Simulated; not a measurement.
# CrO2H, a composed functional: a self-consistent calculation at fixed positions

Program: an electronic-structure code (development build), plane waves with its own PAW datasets. The cell matches entry 9012135 of the Crystallography Open Database, at 1.022 times its volume per atom.

## Input

Lengths are in Å, energies in eV and positions fractional. Keys for the starting density, mixing and convergence are left out.

```yaml
crystal:
  lattice:
    - [1.50046526, 0.86629077, 4.48947869]
    - [-1.50046526, 0.86629077, 4.48947869]
    - [0.0, -1.73259162, 4.48947869]
  atoms:
    - { symbol: Cr, position: [0.0, 0.0, 0.0] }
    - { symbol: O, position: [0.6075, 0.6075, 0.6075] }
    - { symbol: O, position: [0.4246, 0.4246, 0.4246] }
    - { symbol: H, position: [0.4903, 0.4903, 0.4903] }
kpoints:
  mp_grid: { grid: [7, 7, 7], shift: [0.5, 0.5, 0.5] }
magnetization:
  spin_polarized: false
scf:
  occupations: { method: fermi_dirac }
  lower_state_search: "off"
hamiltonian:
  pseudopotentials: { kind: paw }
  xc: { exchange: r2scan, correlation: pbesol }
basis:
  ecutwfc: 500
```

## Result

- Free energy: -4542.2418 eV per cell, -1135.5604 eV per atom (its zero depends on the PAW datasets)
- Energy extrapolated to zero smearing: -4542.1683 eV per cell
- Valence electrons: 27
- k-points at the start of the run: 44
- Spin: not polarised

Electrons near each atom are the smooth valence density's integral over a sphere (radii in Å: Cr 1.40, O 0.95, H 0.66). The spheres may overlap, only waves up to 11 Å⁻¹ are summed, and the values aren't ionic charges.

| Atom | Electrons |
|---|---|
| Cr 1 | 14.06 |
| O 2 | 5.83 |
| O 3 | 6.00 |
| H 4 | 1.32 |

Long-wave Fourier components of the smooth valence density, as the integral over the cell of the density times exp(-iG·r), in electrons:

| h k l | d, Å | Re | Im |
|---|---|---|---|
| 1 1 1 | 4.489 | 12.1 | -0.65 |
| 0 0 1 | 2.552 | 1.16 | 0.66 |
| 0 1 0 | 2.552 | 1.16 | 0.66 |
| 1 0 0 | 2.552 | 1.16 | 0.66 |
| 1 1 0 | 2.425 | 11.4 | -0.56 |
| 0 1 1 | 2.425 | 11.4 | -0.56 |
| 1 0 1 | 2.425 | 11.4 | -0.56 |
| 2 2 2 | 2.245 | 2.19 | 4.02 |
| 1 1 2 | 2.057 | 3.30 | 1.81 |
| 1 2 1 | 2.057 | 3.30 | 1.81 |
| 2 1 1 | 2.057 | 3.30 | 1.81 |
| 2 2 1 | 1.870 | 10.5 | -2.72 |
| 1 2 2 | 1.870 | 10.5 | -2.72 |
| 2 1 2 | 1.870 | 10.5 | -2.72 |

This state isn't known to be the ground state. Spin polarisation was switched off, and a magnetic state may lie much lower.
